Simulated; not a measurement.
# CuKPt2O2, r2SCAN: a self-consistent calculation at fixed positions

Program: an electronic-structure code (development build), plane waves with its own PAW datasets. The cell is a known structure type with other elements put in, then strained and with its atoms displaced. It was generated, and needn't be a real material.

## Input

Lengths are in Å, energies in eV and positions fractional. Keys for the starting density, mixing and convergence are left out.

```yaml
crystal:
  lattice:
    - [0.05135, 4.240324, 0.033075]
    - [4.25222, 0.05135, -0.057425]
    - [2.224054, 2.104212, -5.527329]
  atoms:
    - { symbol: Cu, position: [0.013485, 0.009133, 0.991721] }
    - { symbol: K, position: [0.581144, 0.586809, 0.839296] }
    - { symbol: Pt, position: [0.266123, 0.756948, 0.463941] }
    - { symbol: Pt, position: [0.763266, 0.254782, 0.466906] }
    - { symbol: O, position: [0.83082, 0.8271, 0.32584] }
    - { symbol: O, position: [0.156253, 0.16448, 0.674231] }
kpoints:
  mp_grid: { grid: [5, 5, 3], shift: [0.0, 0.0, 0.0] }
magnetization:
  spin_polarized: false
scf:
  occupations: { method: fermi_dirac }
  lower_state_search: "off"
hamiltonian:
  pseudopotentials: { kind: paw }
  xc: r2scan
basis:
  ecutwfc: 500
```

## Result

- Free energy: -34377.4337 eV per cell, -5729.5723 eV per atom (its zero depends on the PAW datasets)
- Energy extrapolated to zero smearing: -34377.3285 eV per cell
- Valence electrons: 76
- k-points at the start of the run: 38
- Spin: not polarised

Electrons near each atom are the smooth valence density's integral over a sphere (radii in Å: Cu 1.40, K 1.40, Pt 1.40, O 0.95). The spheres may overlap, only waves up to 11 Å⁻¹ are summed, and the values aren't ionic charges.

| Atom | Electrons |
|---|---|
| Cu 1 | 19.21 |
| K 2 | 7.99 |
| Pt 3 | 16.79 |
| Pt 4 | 16.78 |
| O 5 | 5.60 |
| O 6 | 5.60 |

Long-wave Fourier components of the smooth valence density, as its integral over the cell times exp(-iG·r), in electrons:

| h k l | d, Å | Re | Im |
|---|---|---|---|
| 0 0 1 | 5.513 | -13.8 | 0.49 |
| 0 1 1 | 4.002 | 16.2 | -2.60 |
| 1 0 0 | 3.978 | 15.6 | 1.79 |
| 1 0 1 | 3.936 | 15.8 | -3.17 |
| 0 1 0 | 3.930 | 15.9 | 2.30 |
| 1 1 1 | 3.039 | 6.45 | -2.90 |
| 1 -1 0 | 2.965 | 6.56 | 1.10 |
| 0 1 2 | 2.818 | 5.16 | -4.39 |
| 1 0 -1 | 2.799 | 5.79 | 2.33 |
| 0 0 2 | 2.757 | 25.0 | 13.9 |
| 1 0 2 | 2.755 | 5.68 | -4.59 |
| 0 1 -1 | 2.744 | 5.28 | 2.91 |
| 1 1 2 | 2.670 | 31.4 | 8.77 |
| 1 1 0 | 2.652 | 31.0 | -8.56 |

This state isn't known to be the ground state.
